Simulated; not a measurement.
# OH2, PBE: a self-consistent calculation at fixed positions

Program: an electronic-structure code (development build), plane waves with its own PAW datasets. The system is an isolated atom, molecule or cluster in a periodic box.

## Input

Lengths are in Å, energies in eV and positions fractional. Keys for the starting density, mixing and convergence are left out.

```yaml
crystal:
  lattice:
    - [9.19471, 0.0, 0.0]
    - [0.0, 9.397527, 0.0]
    - [0.0, 0.0, 9.441655]
  atoms:
    - { symbol: O, position: [0.482709803, 0.537491805, 0.451219856] }
    - { symbol: H, position: [0.460604233, 0.549336518, 0.551442807] }
    - { symbol: H, position: [0.539395767, 0.450663482, 0.448557193] }
kpoints:
  mp_grid: { grid: [1, 1, 1], shift: [0.0, 0.0, 0.0] }
magnetization:
  spin_polarized: false
scf:
  occupations: { method: methfessel_paxton, width: 0.111 }
  lower_state_search: "off"
hamiltonian:
  pseudopotentials: { kind: paw }
  xc: pbe
basis:
  ecutwfc: 420
```

## Result

- Free energy: -599.2242 eV per cell, -199.7414 eV per atom (its zero depends on the PAW datasets)
- Energy extrapolated to zero smearing: -599.2242 eV per cell
- Valence electrons: 8
- k-points at the start of the run: 1
- Spin: not polarised

Electrons near each atom are the smooth valence density's integral over a sphere (radii in Å: O 0.95, H 0.66). The spheres may overlap, only waves up to 11 Å⁻¹ are summed, and the values aren't ionic charges.

| Atom | Electrons |
|---|---|
| O 1 | 5.95 |
| H 2 | 1.04 |
| H 3 | 1.05 |

Long-wave Fourier components of the smooth valence density, as its integral over the cell times exp(-iG·r), in electrons:

| h k l | d, Å | Re | Im |
|---|---|---|---|
| 0 0 1 | 9.442 | -7.33 | -1.92 |
| 0 1 0 | 9.398 | -7.45 | 1.48 |
| 1 0 0 | 9.195 | -7.57 | -0.69 |
| 0 1 1 | 6.661 | 7.16 | 0.43 |
| 0 1 -1 | 6.661 | 6.50 | -3.15 |
| 1 0 1 | 6.587 | 6.82 | 2.45 |
| 1 0 -1 | 6.587 | 7.07 | -1.20 |
| 1 1 0 | 6.572 | 7.26 | -0.77 |
| 1 -1 0 | 6.572 | 6.85 | 2.06 |
| 1 1 1 | 5.394 | -6.86 | -1.04 |
| 1 1 -1 | 5.394 | -6.47 | 2.45 |
| 1 -1 1 | 5.394 | -5.86 | -3.55 |
| 1 -1 -1 | 5.394 | -6.72 | -0.22 |
| 0 0 2 | 4.721 | 5.61 | 3.26 |

This state isn't known to be the ground state.
